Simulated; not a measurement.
# Rb2As6Y, a composed functional: a self-consistent calculation at fixed positions

Program: an electronic-structure code (development build), plane waves with its own PAW datasets. The cell is a known structure type with other elements put in, at an estimated volume. It was generated, and needn't be a real material.

## Input

Lengths are in Å, energies in eV and positions fractional. Keys for the starting density, mixing and convergence are left out.

```yaml
crystal:
  lattice:
    - [0.0, 4.981627, 4.981627]
    - [4.981627, 0.0, 4.981627]
    - [4.981627, 4.981627, 0.0]
  atoms:
    - { symbol: Rb, position: [0.25, 0.25, 0.25] }
    - { symbol: Rb, position: [0.75, 0.75, 0.75] }
    - { symbol: As, position: [0.75979, 0.24021, 0.24021] }
    - { symbol: As, position: [0.24021, 0.75979, 0.24021] }
    - { symbol: As, position: [0.24021, 0.75979, 0.75979] }
    - { symbol: As, position: [0.75979, 0.24021, 0.75979] }
    - { symbol: As, position: [0.24021, 0.24021, 0.75979] }
    - { symbol: As, position: [0.75979, 0.75979, 0.24021] }
    - { symbol: "Y", position: [0.0, 0.0, 0.0] }
kpoints:
  mp_grid: { grid: [3, 3, 3], shift: [0.0, 0.0, 0.0] }
magnetization:
  spin_polarized: false
scf:
  occupations: { method: fermi_dirac }
  lower_state_search: "off"
hamiltonian:
  pseudopotentials: { kind: paw }
  xc: { exchange: r2scan, correlation: pbe }
basis:
  ecutwfc: 500
```

## Result

- Free energy: -39592.1925 eV per cell, -4399.1325 eV per atom (its zero depends on the PAW datasets)
- Energy extrapolated to zero smearing: -39592.1220 eV per cell
- Valence electrons: 119
- k-points at the start of the run: 4
- Spin: not polarised

Electrons near each atom are the smooth valence density's integral over a sphere (radii in Å: Rb 1.40, As 1.40, Y 1.40). The spheres may overlap, only waves up to 11 Å⁻¹ are summed, and the values aren't ionic charges.

| Atom | Electrons |
|---|---|
| Rb 1 | 7.52 |
| Rb 2 | 7.52 |
| As 3 | 13.88 |
| As 4 | 13.88 |
| As 5 | 13.88 |
| As 6 | 13.88 |
| As 7 | 13.88 |
| As 8 | 13.88 |
| Y 9 | 10.07 |

Long-wave Fourier components of the smooth valence density, as its integral over the cell times exp(-iG·r), in electrons:

| h k l | d, Å | Re | Im |
|---|---|---|---|
| 0 0 1 | 5.752 | 13.7 | 0.00 |
| 0 1 0 | 5.752 | 13.7 | 0.00 |
| 1 0 0 | 5.752 | 13.7 | 0.00 |
| 1 1 1 | 5.752 | 13.7 | 0.00 |
| 0 1 1 | 4.982 | 20.8 | 0.00 |
| 1 0 1 | 4.982 | 20.8 | 0.00 |
| 1 1 0 | 4.982 | 20.8 | 0.00 |
| 0 1 -1 | 3.522 | -5.35 | 0.00 |
| 1 0 -1 | 3.522 | -5.35 | 0.00 |
| 1 1 2 | 3.522 | -5.35 | 0.00 |
| 1 2 1 | 3.522 | -5.35 | 0.00 |
| 1 -1 0 | 3.522 | -5.35 | 0.00 |
| 2 1 1 | 3.522 | -5.35 | 0.00 |
| 0 1 2 | 3.004 | 4.05 | 0.00 |

This state isn't known to be the ground state.
